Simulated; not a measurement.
# P8Pb8, a composed functional: a self-consistent calculation at fixed positions

Program: an electronic-structure code (development build), plane waves with its own PAW datasets. The cell matches entry 1535598 of the Crystallography Open Database, at 0.990 times its volume per atom.

## Input

Lengths are in Å, energies in eV and positions fractional. Keys for the starting density, mixing and convergence are left out.

```yaml
crystal:
  lattice:
    - [12.80982075, 0.0, 0.0]
    - [0.0, 7.05277713, 0.0]
    - [-0.66559837, 0.0, 7.04132484]
  atoms:
    - { symbol: P, position: [0.407, 0.284, 0.849] }
    - { symbol: P, position: [0.093, 0.784, 0.651] }
    - { symbol: P, position: [0.593, 0.716, 0.151] }
    - { symbol: P, position: [0.907, 0.216, 0.349] }
    - { symbol: Pb, position: [0.3551, 0.7905, 0.7529] }
    - { symbol: Pb, position: [0.1449, 0.2905, 0.7471] }
    - { symbol: Pb, position: [0.6449, 0.2095, 0.2471] }
    - { symbol: Pb, position: [0.8551, 0.7095, 0.2529] }
    - { symbol: Pb, position: [0.3597, 0.3783, 0.3436] }
    - { symbol: Pb, position: [0.1403, 0.8783, 0.1564] }
    - { symbol: Pb, position: [0.6403, 0.6217, 0.6564] }
    - { symbol: Pb, position: [0.8597, 0.1217, 0.8436] }
    - { symbol: P, position: [0.5955, 0.132, 0.7453] }
    - { symbol: P, position: [0.9045, 0.632, 0.7547] }
    - { symbol: P, position: [0.4045, 0.868, 0.2547] }
    - { symbol: P, position: [0.0955, 0.368, 0.2453] }
kpoints:
  mp_grid: { grid: [2, 3, 3], shift: [0.0, 0.0, 0.0] }
magnetization:
  spin_polarized: false
scf:
  occupations: { method: fermi_dirac }
  lower_state_search: "off"
hamiltonian:
  pseudopotentials: { kind: paw }
  xc: { exchange: slater, correlation: lyp }
basis:
  ecutwfc: 420
```

## Result

- Free energy: -97590.2804 eV per cell, -6099.3925 eV per atom (its zero depends on the PAW datasets)
- Energy extrapolated to zero smearing: -97590.0700 eV per cell
- Valence electrons: 152
- k-points at the start of the run: 8
- Spin: not polarised

Electrons near each atom are the smooth valence density's integral over a sphere (radii in Å: P 1.39, Pb 1.40). The spheres may overlap, only waves up to 11 Å⁻¹ are summed, and the values aren't ionic charges.

| Atom | Electrons |
|---|---|
| P 1 | 3.82 |
| P 2 | 3.82 |
| P 3 | 3.82 |
| P 4 | 3.82 |
| Pb 5 | 11.74 |
| Pb 6 | 11.74 |
| Pb 7 | 11.74 |
| Pb 8 | 11.74 |
| Pb 9 | 11.74 |
| Pb 10 | 11.74 |
| Pb 11 | 11.74 |
| Pb 12 | 11.74 |
| P 13 | 3.83 |
| P 14 | 3.83 |
| P 15 | 3.83 |
| P 16 | 3.83 |

Long-wave Fourier components of the smooth valence density, as its integral over the cell times exp(-iG·r), in electrons:

| h k l | d, Å | Re | Im |
|---|---|---|---|
| 1 0 -1 | 6.425 | 3.58 | 0.00 |
| 2 0 0 | 6.377 | -8.57 | 0.00 |
| 1 1 0 | 6.172 | 8.18 | 0.00 |
| 1 -1 0 | 6.172 | 8.18 | 0.00 |
| 1 0 1 | 5.933 | 13.6 | 0.00 |
| 0 1 1 | 4.983 | 15.3 | 0.00 |
| 0 1 -1 | 4.983 | 15.3 | 0.00 |
| 1 1 -1 | 4.750 | -14.6 | 0.00 |
| 1 -1 -1 | 4.750 | 14.6 | 0.00 |
| 2 1 0 | 4.730 | -7.98 | 0.00 |
| 2 -1 0 | 4.730 | 7.98 | 0.00 |
| 1 1 1 | 4.540 | 31.5 | 0.00 |
| 1 -1 1 | 4.540 | -31.5 | 0.00 |
| 2 1 -1 | 4.060 | 19.1 | 0.00 |

This state isn't known to be the ground state.
